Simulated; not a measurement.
# PbCsBr3, PBEsol: a self-consistent calculation at fixed positions

Program: an electronic-structure code (development build), plane waves with its own PAW datasets. The cell matches entry 1530681 of the Crystallography Open Database, at 1.028 times its volume per atom.

## Input

Lengths are in Å, energies in eV and positions fractional. Keys for the starting density, mixing and convergence are left out.

```yaml
crystal:
  lattice:
    - [5.657094, 0.0, 0.0]
    - [0.0, 5.657094, 0.0]
    - [0.0, 0.0, 5.657094]
  atoms:
    - { symbol: Pb, position: [0.5, 0.5, 0.5] }
    - { symbol: Cs, position: [0.0, 0.0, 0.0] }
    - { symbol: Br, position: [0.0, 0.5, 0.5] }
    - { symbol: Br, position: [0.5, 0.0, 0.5] }
    - { symbol: Br, position: [0.5, 0.5, 0.0] }
kpoints:
  mp_grid: { grid: [3, 3, 3], shift: [0.0, 0.0, 0.0] }
magnetization:
  spin_polarized: false
scf:
  occupations: { method: cold, width: 0.0617 }
  lower_state_search: "off"
hamiltonian:
  pseudopotentials: { kind: paw }
  xc: pbesol
basis:
  ecutwfc: 420
```

## Result

- Free energy: -25556.4728 eV per cell, -5111.2946 eV per atom (its zero depends on the PAW datasets)
- Energy extrapolated to zero smearing: -25556.4728 eV per cell
- Valence electrons: 44
- k-points at the start of the run: 4
- Spin: not polarised

Electrons near each atom are the smooth valence density's integral over a sphere (radii in Å: Pb 1.40, Cs 1.40, Br 1.40). The spheres may overlap, only waves up to 11 Å⁻¹ are summed, and the values aren't ionic charges.

| Atom | Electrons |
|---|---|
| Pb 1 | 11.99 |
| Cs 2 | 6.66 |
| Br 3 | 6.10 |
| Br 4 | 6.10 |
| Br 5 | 6.10 |

Long-wave Fourier components of the smooth valence density, as its integral over the cell times exp(-iG·r), in electrons:

| h k l | d, Å | Re | Im |
|---|---|---|---|
| 0 0 1 | 5.657 | -10.5 | 0.00 |
| 0 1 0 | 5.657 | -10.5 | 0.00 |
| 1 0 0 | 5.657 | -10.5 | 0.00 |
| 0 1 1 | 4.000 | 9.75 | 0.00 |
| 0 1 -1 | 4.000 | 9.75 | 0.00 |
| 1 0 1 | 4.000 | 9.75 | 0.00 |
| 1 0 -1 | 4.000 | 9.75 | 0.00 |
| 1 1 0 | 4.000 | 9.75 | 0.00 |
| 1 -1 0 | 4.000 | 9.75 | 0.00 |
| 1 1 1 | 3.266 | 5.37 | 0.00 |
| 1 1 -1 | 3.266 | 5.37 | 0.00 |
| 1 -1 1 | 3.266 | 5.37 | 0.00 |
| 1 -1 -1 | 3.266 | 5.37 | 0.00 |
| 0 0 2 | 2.829 | 17.3 | 0.00 |

This state isn't known to be the ground state.
